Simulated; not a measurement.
# As3Sn4, PBE: a self-consistent calculation at fixed positions

Program: an electronic-structure code (development build), plane waves with its own PAW datasets. The cell is strained, with displaced atoms. It was generated, and needn't be a real material.

## Input

Lengths are in Å, energies in eV and positions fractional. Keys for the starting density, mixing and convergence are left out.

```yaml
crystal:
  lattice:
    - [0.617522, -4.098515, 0.029644]
    - [0.043407, 2.141263, -3.486602]
    - [12.053992, 0.165091, -0.053705]
  atoms:
    - { symbol: As, position: [0.06139, 0.988864, 0.97395] }
    - { symbol: Sn, position: [0.687418, 0.885493, 0.444845] }
    - { symbol: Sn, position: [0.302351, 0.196986, 0.609955] }
    - { symbol: Sn, position: [0.369116, 0.698253, 0.848404] }
    - { symbol: Sn, position: [0.588158, 0.263424, 0.154689] }
    - { symbol: As, position: [0.289184, 0.707691, 0.295224] }
    - { symbol: As, position: [0.819119, 0.516152, 0.709111] }
kpoints:
  mp_grid: { grid: [5, 5, 2], shift: [0.0, 0.0, 0.5] }
magnetization:
  spin_polarized: false
scf:
  occupations: { method: fermi_dirac }
  lower_state_search: "off"
hamiltonian:
  pseudopotentials: { kind: paw }
  xc: pbe
basis:
  ecutwfc: 420
```

## Result

- Free energy: -38663.2952 eV per cell, -5523.3279 eV per atom (its zero depends on the PAW datasets)
- Energy extrapolated to zero smearing: -38663.2567 eV per cell
- Valence electrons: 101
- k-points at the start of the run: 25
- Spin: not polarised

Electrons near each atom are the smooth valence density's integral over a sphere (radii in Å: As 1.40, Sn 1.40). The spheres may overlap, only waves up to 11 Å⁻¹ are summed, and the values aren't ionic charges.

| Atom | Electrons |
|---|---|
| As 1 | 13.99 |
| Sn 2 | 12.24 |
| Sn 3 | 12.47 |
| Sn 4 | 12.27 |
| Sn 5 | 12.16 |
| As 6 | 14.18 |
| As 7 | 14.30 |

Long-wave Fourier components of the smooth valence density, as its integral over the cell times exp(-iG·r), in electrons:

| h k l | d, Å | Re | Im |
|---|---|---|---|
| 0 0 1 | 11.873 | -1.02 | 6.30 |
| 0 0 2 | 5.936 | -7.02 | 1.03 |
| 0 0 3 | 3.958 | 7.90 | 5.62 |
| 1 -1 0 | 3.585 | -1.62 | -7.02 |
| 1 0 1 | 3.509 | 5.78 | 3.33 |
| 1 -1 1 | 3.494 | 9.49 | 3.44 |
| 1 0 0 | 3.483 | -8.29 | -6.92 |
| 0 1 0 | 3.469 | 3.25 | 9.43 |
| 0 1 1 | 3.433 | 5.52 | -9.70 |
| 1 -1 -1 | 3.372 | -8.87 | -17.8 |
| 1 0 2 | 3.259 | 17.7 | 3.04 |
| 0 1 -1 | 3.236 | 1.48 | 6.29 |
| 1 0 -1 | 3.197 | 8.53 | -14.6 |
| 1 -1 2 | 3.160 | -4.84 | 0.09 |

This state isn't known to be the ground state.
